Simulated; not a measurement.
# Cm2Si4, PBE +U: a self-consistent calculation at fixed positions

Program: an electronic-structure code (development build), plane waves with its own PAW datasets. The cell is strained, with displaced atoms. It was generated, and needn't be a real material.

## Input

Lengths are in Å, energies in eV and positions fractional. Keys for the starting density, mixing and convergence are left out.

```yaml
crystal:
  lattice:
    - [0.061692, 4.017686, -0.006889]
    - [4.050896, 0.061692, -0.028996]
    - [2.106487, 2.051614, -6.985088]
  atoms:
    - { symbol: Cm, position: [0.055328, 0.03363, 0.977621] }
    - { symbol: Cm, position: [0.745488, 0.229333, 0.462631] }
    - { symbol: Si, position: [0.472357, 0.47991, 0.154145] }
    - { symbol: Si, position: [0.152424, 0.746003, 0.647659] }
    - { symbol: Si, position: [0.333734, 0.820881, 0.304307] }
    - { symbol: Si, position: [0.558908, 0.541248, 0.895214] }
kpoints:
  mp_grid: { grid: [5, 5, 3], shift: [0.5, 0.0, 0.0] }
magnetization:
  spin_polarized: true
scf:
  occupations: { method: fermi_dirac }
hamiltonian:
  pseudopotentials: { kind: paw }
  xc: pbe
  hubbard:
    projectors: all-electron-ortho-atomic
    sites: [{ species: Cm, l: f, u_eff: 2.87 }]
basis:
  ecutwfc: 420
```

## Result

- Free energy: -34930.1639 eV per cell, -5821.6940 eV per atom (its zero depends on the PAW datasets)
- Energy extrapolated to zero smearing: -34930.1099 eV per cell
- Valence electrons: 52
- k-points at the start of the run: 38
- Spin: collinear
- Total spin moment of the cell: about 0.2 μB

Electrons near each atom are the smooth valence density's integral over a sphere (radii in Å: Cm 1.40, Si 1.40). The spheres may overlap, only waves up to 11 Å⁻¹ are summed, and the values aren't ionic charges. The spin moments are the program's own, from other spheres that don't overlap.

| Atom | Electrons | Spin moment, μB |
|---|---|---|
| Cm 1 | 15.51 | -6.62 |
| Cm 2 | 15.45 | 6.70 |
| Si 3 | 4.41 | 0.01 |
| Si 4 | 3.41 | -0.01 |
| Si 5 | 3.86 | -0.01 |
| Si 6 | 4.00 | 0.02 |

Long-wave Fourier components of the smooth valence density, as its integral over the cell times exp(-iG·r), in electrons:

| h k l | d, Å | Re | Im |
|---|---|---|---|
| 0 0 1 | 6.967 | 1.67 | -2.59 |
| 0 1 1 | 3.903 | 4.49 | 8.54 |
| 0 1 0 | 3.873 | 10.3 | -10.5 |
| 1 0 1 | 3.862 | 10.9 | -9.85 |
| 1 0 0 | 3.856 | 7.28 | 4.99 |
| 0 0 2 | 3.483 | 18.6 | 7.55 |
| 0 1 2 | 3.074 | 15.0 | -8.07 |
| 1 0 2 | 3.043 | 4.45 | 8.04 |
| 1 0 -1 | 3.033 | 5.33 | -14.2 |
| 0 1 -1 | 3.031 | 8.41 | 5.54 |
| 1 1 1 | 2.896 | -0.13 | -7.89 |
| 1 -1 0 | 2.809 | 0.24 | -0.76 |
| 1 1 2 | 2.686 | 15.7 | 2.37 |
| 1 1 0 | 2.663 | 17.7 | -3.53 |

This state isn't known to be the ground state. An open f shell has many self-consistent states, and a run often ends in a higher one.
